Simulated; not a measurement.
# Tl2S6O2Co6, PBE: a self-consistent calculation at fixed positions

Program: an electronic-structure code (development build), plane waves with its own PAW datasets. The cell is a known structure type with other elements put in, at an estimated volume. It was generated, and needn't be a real material.

## Input

Lengths are in Å, energies in eV and positions fractional. Keys for the starting density, mixing and convergence are left out.

```yaml
crystal:
  lattice:
    - [6.31686, 0.0, 0.0]
    - [-2.223573, 6.520135, 0.0]
    - [-1.607774, -1.134309, 6.733099]
  atoms:
    - { symbol: Tl, position: [0.03837, 0.63687, 0.68988] }
    - { symbol: Tl, position: [0.96163, 0.36313, 0.31012] }
    - { symbol: S, position: [0.3047, 0.66876, 0.95496] }
    - { symbol: S, position: [0.6953, 0.33124, 0.04504] }
    - { symbol: S, position: [0.2082, 0.68366, 0.44053] }
    - { symbol: S, position: [0.7918, 0.31634, 0.55947] }
    - { symbol: S, position: [0.8329, 0.82714, 0.71399] }
    - { symbol: S, position: [0.1671, 0.17286, 0.28601] }
    - { symbol: O, position: [0.2294, 0.1284, 0.6736] }
    - { symbol: O, position: [0.7706, 0.8716, 0.3264] }
    - { symbol: Co, position: [0.5111, 0.9879, 0.7549] }
    - { symbol: Co, position: [0.4889, 0.0121, 0.2451] }
    - { symbol: Co, position: [0.9457, 0.7504, 0.0949] }
    - { symbol: Co, position: [0.0543, 0.2496, 0.9051] }
    - { symbol: Co, position: [0.4738, 0.4645, 0.7075] }
    - { symbol: Co, position: [0.5262, 0.5355, 0.2925] }
kpoints:
  mp_grid: { grid: [3, 3, 3], shift: [0.5, 0.5, 0.5] }
magnetization:
  spin_polarized: false
scf:
  occupations: { method: fermi_dirac, width: 0.011 }
  lower_state_search: "off"
hamiltonian:
  pseudopotentials: { kind: paw }
  xc: pbe
basis:
  ecutwfc: 420
```

## Result

- Free energy: -60166.2034 eV per cell, -3760.3877 eV per atom (its zero depends on the PAW datasets)
- Energy extrapolated to zero smearing: -60166.1952 eV per cell
- Valence electrons: 176
- k-points at the start of the run: 14
- Spin: not polarised

Electrons near each atom are the smooth valence density's integral over a sphere (radii in Å: Tl 1.40, S 1.32, O 0.95, Co 1.39). The spheres may overlap, only waves up to 11 Å⁻¹ are summed, and the values aren't ionic charges.

| Atom | Electrons |
|---|---|
| Tl 1 | 12.31 |
| Tl 2 | 12.31 |
| S 3 | 5.45 |
| S 4 | 5.45 |
| S 5 | 5.64 |
| S 6 | 5.64 |
| S 7 | 5.40 |
| S 8 | 5.40 |
| O 9 | 5.35 |
| O 10 | 5.35 |
| Co 11 | 15.94 |
| Co 12 | 15.94 |
| Co 13 | 15.95 |
| Co 14 | 15.95 |
| Co 15 | 15.94 |
| Co 16 | 15.94 |

Long-wave Fourier components of the smooth valence density, as its integral over the cell times exp(-iG·r), in electrons:

| h k l | d, Å | Re | Im |
|---|---|---|---|
| 0 0 1 | 6.733 | 3.29 | 0.00 |
| 0 1 0 | 6.429 | -9.94 | 0.00 |
| 1 0 0 | 5.757 | -6.08 | 0.00 |
| 1 -1 0 | 5.316 | -3.11 | 0.00 |
| 1 0 -1 | 5.110 | 2.45 | 0.00 |
| 0 1 -1 | 5.092 | 1.40 | 0.00 |
| 1 -1 -1 | 4.420 | 5.06 | 0.00 |
| 0 1 1 | 4.306 | 15.6 | 0.00 |
| 1 -1 1 | 3.962 | -1.99 | 0.00 |
| 1 0 1 | 3.888 | 30.0 | 0.00 |
| 1 1 0 | 3.692 | -16.3 | 0.00 |
| 1 1 -1 | 3.681 | -0.71 | 0.00 |
| 0 0 2 | 3.366 | -51.6 | 0.00 |
| 1 -2 0 | 3.353 | -53.1 | 0.00 |

This state isn't known to be the ground state.
